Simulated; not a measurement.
# Cd2Au2S4Cs2, RPBE: a self-consistent calculation at fixed positions

Program: an electronic-structure code (development build), plane waves with its own PAW datasets. The cell is a known structure type with other elements put in, at an estimated volume, with no exact symmetry. It was generated, and needn't be a real material.

## Input

Lengths are in Å, energies in eV and positions fractional. Keys for the starting density, mixing and convergence are left out.

```yaml
crystal:
  lattice:
    - [6.89077885, 0.02717001, -0.00417589]
    - [3.41638609, -7.16966404, 0.09328745]
    - [0.00382899, 0.08193056, -6.08493979]
  atoms:
    - { symbol: Cd, position: [0.772364, 0.987241, 0.499059] }
    - { symbol: Cd, position: [0.258424, 0.008146, 0.515416] }
    - { symbol: Au, position: [0.518643, 0.995644, 0.024122] }
    - { symbol: Au, position: [0.994529, 0.987778, 0.007071] }
    - { symbol: S, position: [0.606942, 0.782328, 0.722906] }
    - { symbol: S, position: [0.899202, 0.210519, 0.705948] }
    - { symbol: S, position: [0.38339, 0.22802, 0.288855] }
    - { symbol: S, position: [0.111308, 0.7871, 0.278295] }
    - { symbol: Cs, position: [0.243846, 0.519404, 0.774545] }
    - { symbol: Cs, position: [0.759016, 0.486743, 0.235804] }
kpoints:
  mp_grid: { grid: [3, 3, 3], shift: [0.0, 0.5, 0.5] }
magnetization:
  spin_polarized: false
scf:
  occupations: { method: fermi_dirac }
  lower_state_search: "off"
hamiltonian:
  pseudopotentials: { kind: paw }
  xc: rpbe
basis:
  ecutwfc: 420
```

## Result

- Free energy: -57842.5702 eV per cell, -5784.2570 eV per atom (its zero depends on the PAW datasets)
- Energy extrapolated to zero smearing: -57842.5702 eV per cell
- Valence electrons: 120
- k-points at the start of the run: 14
- Spin: not polarised

Electrons near each atom are the smooth valence density's integral over a sphere (radii in Å: Cd 1.40, Au 1.40, S 1.32, Cs 1.40). The spheres may overlap, only waves up to 11 Å⁻¹ are summed, and the values aren't ionic charges.

| Atom | Electrons |
|---|---|
| Cd 1 | 18.64 |
| Cd 2 | 18.65 |
| Au 3 | 17.93 |
| Au 4 | 17.94 |
| S 5 | 5.33 |
| S 6 | 5.33 |
| S 7 | 5.36 |
| S 8 | 5.46 |
| Cs 9 | 6.70 |
| Cs 10 | 6.70 |

Long-wave Fourier components of the smooth valence density, as its integral over the cell times exp(-iG·r), in electrons:

| h k l | d, Å | Re | Im |
|---|---|---|---|
| 0 1 0 | 7.181 | 61.5 | 2.56 |
| 1 0 0 | 6.232 | 2.51 | 1.88 |
| 1 1 0 | 6.193 | 0.10 | 3.22 |
| 0 0 1 | 6.083 | -5.01 | -1.76 |
| 0 1 -1 | 4.704 | -3.50 | 3.04 |
| 0 1 1 | 4.582 | -5.65 | 0.80 |
| 1 0 1 | 4.381 | 0.49 | 3.27 |
| 1 1 -1 | 4.363 | -1.35 | 1.80 |
| 1 0 -1 | 4.326 | -3.01 | 0.71 |
| 1 1 1 | 4.317 | 2.83 | 4.70 |
| 1 -1 0 | 3.946 | 2.87 | 1.39 |
| 1 2 0 | 3.917 | -3.66 | 3.68 |
| 0 2 0 | 3.591 | 51.5 | 3.68 |
| 2 1 0 | 3.445 | 17.6 | 3.93 |

This state isn't known to be the ground state.
